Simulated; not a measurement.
# Ir4Eu3Zr, revPBE: a self-consistent calculation at fixed positions

Program: an electronic-structure code (development build), plane waves with its own PAW datasets. The cell is a crystal's, with a point defect. It was generated, and needn't be a real material.

## Input

Lengths are in Å, energies in eV and positions fractional. Keys for the starting density, mixing and convergence are left out.

```yaml
crystal:
  lattice:
    - [6.847193, 3.302632, -0.038893]
    - [-0.11349, 6.832244, 0.009722]
    - [-0.021877, 0.004861, 3.448569]
  atoms:
    - { symbol: Ir, position: [0.253248, 0.163388, 0.431067] }
    - { symbol: Ir, position: [0.208727, 0.60535, 0.474482] }
    - { symbol: Ir, position: [0.732709, 0.372794, 0.517963] }
    - { symbol: Ir, position: [0.759239, 0.870158, 0.5449] }
    - { symbol: Eu, position: [0.025667, 0.011267, 0.018193] }
    - { symbol: Eu, position: [0.995091, 0.488014, 0.958769] }
    - { symbol: Eu, position: [0.508232, 0.246405, 0.994377] }
    - { symbol: Zr, position: [0.48778, 0.777348, 0.930068] }
kpoints:
  mp_grid: { grid: [3, 3, 5], shift: [0.0, 0.5, 0.0] }
magnetization:
  spin_polarized: false
scf:
  occupations: { method: methfessel_paxton, width: 0.0108 }
  lower_state_search: "off"
hamiltonian:
  pseudopotentials: { kind: paw }
  xc: revpbe
basis:
  ecutwfc: 420
```

## Result

- Free energy: -78273.5119 eV per cell, -9784.1890 eV per atom (its zero depends on the PAW datasets)
- Energy extrapolated to zero smearing: -78273.5119 eV per cell
- Valence electrons: 131
- k-points at the start of the run: 23
- Spin: not polarised

Electrons near each atom are the smooth valence density's integral over a sphere (radii in Å: Ir 1.40, Eu 1.40, Zr 1.40). The spheres may overlap, only waves up to 11 Å⁻¹ are summed, and the values aren't ionic charges.

| Atom | Electrons |
|---|---|
| Ir 1 | 16.06 |
| Ir 2 | 15.92 |
| Ir 3 | 15.89 |
| Ir 4 | 15.84 |
| Eu 5 | 14.94 |
| Eu 6 | 15.13 |
| Eu 7 | 15.04 |
| Zr 8 | 9.86 |

Long-wave Fourier components of the smooth valence density, as its integral over the cell times exp(-iG·r), in electrons:

| h k l | d, Å | Re | Im |
|---|---|---|---|
| 1 0 0 | 6.901 | 7.39 | -1.54 |
| 0 1 0 | 6.203 | -2.22 | -10.3 |
| 1 1 0 | 6.042 | -6.38 | 7.69 |
| 1 -1 0 | 3.875 | -0.66 | -5.69 |
| 2 1 0 | 3.759 | 1.66 | 1.17 |
| 2 0 0 | 3.450 | -4.82 | -9.22 |
| 0 0 1 | 3.448 | -5.30 | 2.74 |
| 1 2 0 | 3.415 | -3.95 | -4.79 |
| 0 2 0 | 3.102 | 0.83 | 3.14 |
| 1 0 -1 | 3.100 | 12.2 | -0.24 |
| 1 0 1 | 3.069 | -7.95 | -3.83 |
| 0 1 1 | 3.024 | -1.08 | -6.92 |
| 2 2 0 | 3.021 | 2.61 | -4.43 |
| 0 1 -1 | 3.004 | 10.7 | -1.04 |

This state isn't known to be the ground state.
